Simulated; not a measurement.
# Cu2Sr2O2, PBE: a self-consistent calculation at fixed positions

Program: an electronic-structure code (development build), plane waves with its own PAW datasets. The cell is a known structure type with other elements put in, at an estimated volume. It was generated, and needn't be a real material.

## Input

Lengths are in Å, energies in eV and positions fractional. Keys for the starting density, mixing and convergence are left out.

```yaml
crystal:
  lattice:
    - [3.61657, 0.0, 0.0]
    - [0.0, 3.61657, 0.0]
    - [0.0, 0.0, 6.942507]
  atoms:
    - { symbol: Cu, position: [0.0, 0.5, 0.1789] }
    - { symbol: Cu, position: [0.5, 0.0, 0.8211] }
    - { symbol: Sr, position: [0.0, 0.5, 0.6183] }
    - { symbol: Sr, position: [0.5, 0.0, 0.3817] }
    - { symbol: O, position: [0.0, 0.0, 0.0] }
    - { symbol: O, position: [0.5, 0.5, 0.0] }
kpoints:
  mp_grid: { grid: [5, 5, 3], shift: [0.0, 0.0, 0.0] }
magnetization:
  spin_polarized: false
scf:
  occupations: { method: fermi_dirac }
hamiltonian:
  pseudopotentials: { kind: paw }
  xc: pbe
basis:
  ecutwfc: 420
```

## Result

- Free energy: -21467.5691 eV per cell, -3577.9282 eV per atom (its zero depends on the PAW datasets)
- Energy extrapolated to zero smearing: -21467.4624 eV per cell
- Valence electrons: 70
- k-points at the start of the run: 12
- Spin: not polarised

Electrons near each atom are the smooth valence density's integral over a sphere (radii in Å: Cu 1.40, Sr 1.40, O 0.95). The spheres may overlap, only waves up to 11 Å⁻¹ are summed, and the values aren't ionic charges.

| Atom | Electrons |
|---|---|
| Cu 1 | 18.54 |
| Cu 2 | 18.54 |
| Sr 3 | 8.34 |
| Sr 4 | 8.34 |
| O 5 | 5.47 |
| O 6 | 5.47 |

Long-wave Fourier components of the smooth valence density, as its integral over the cell times exp(-iG·r), in electrons:

| h k l | d, Å | Re | Im |
|---|---|---|---|
| 0 0 1 | 6.942 | 14.6 | 0.00 |
| 0 0 2 | 3.471 | -9.07 | 0.00 |
| 0 1 1 | 3.208 | 0.00 | 20.4 |
| 0 1 -1 | 3.208 | 0.00 | -20.4 |
| 1 0 1 | 3.208 | 0.00 | -20.4 |
| 1 0 -1 | 3.208 | 0.00 | 20.4 |
| 1 1 0 | 2.557 | -26.5 | 0.00 |
| 1 -1 0 | 2.557 | -26.5 | 0.00 |
| 0 1 2 | 2.504 | 0.00 | 27.5 |
| 0 1 -2 | 2.504 | 0.00 | -27.5 |
| 1 0 2 | 2.504 | 0.00 | -27.5 |
| 1 0 -2 | 2.504 | 0.00 | 27.5 |
| 1 1 1 | 2.400 | 1.32 | 0.00 |
| 1 1 -1 | 2.400 | 1.32 | 0.00 |

This state isn't known to be the ground state.
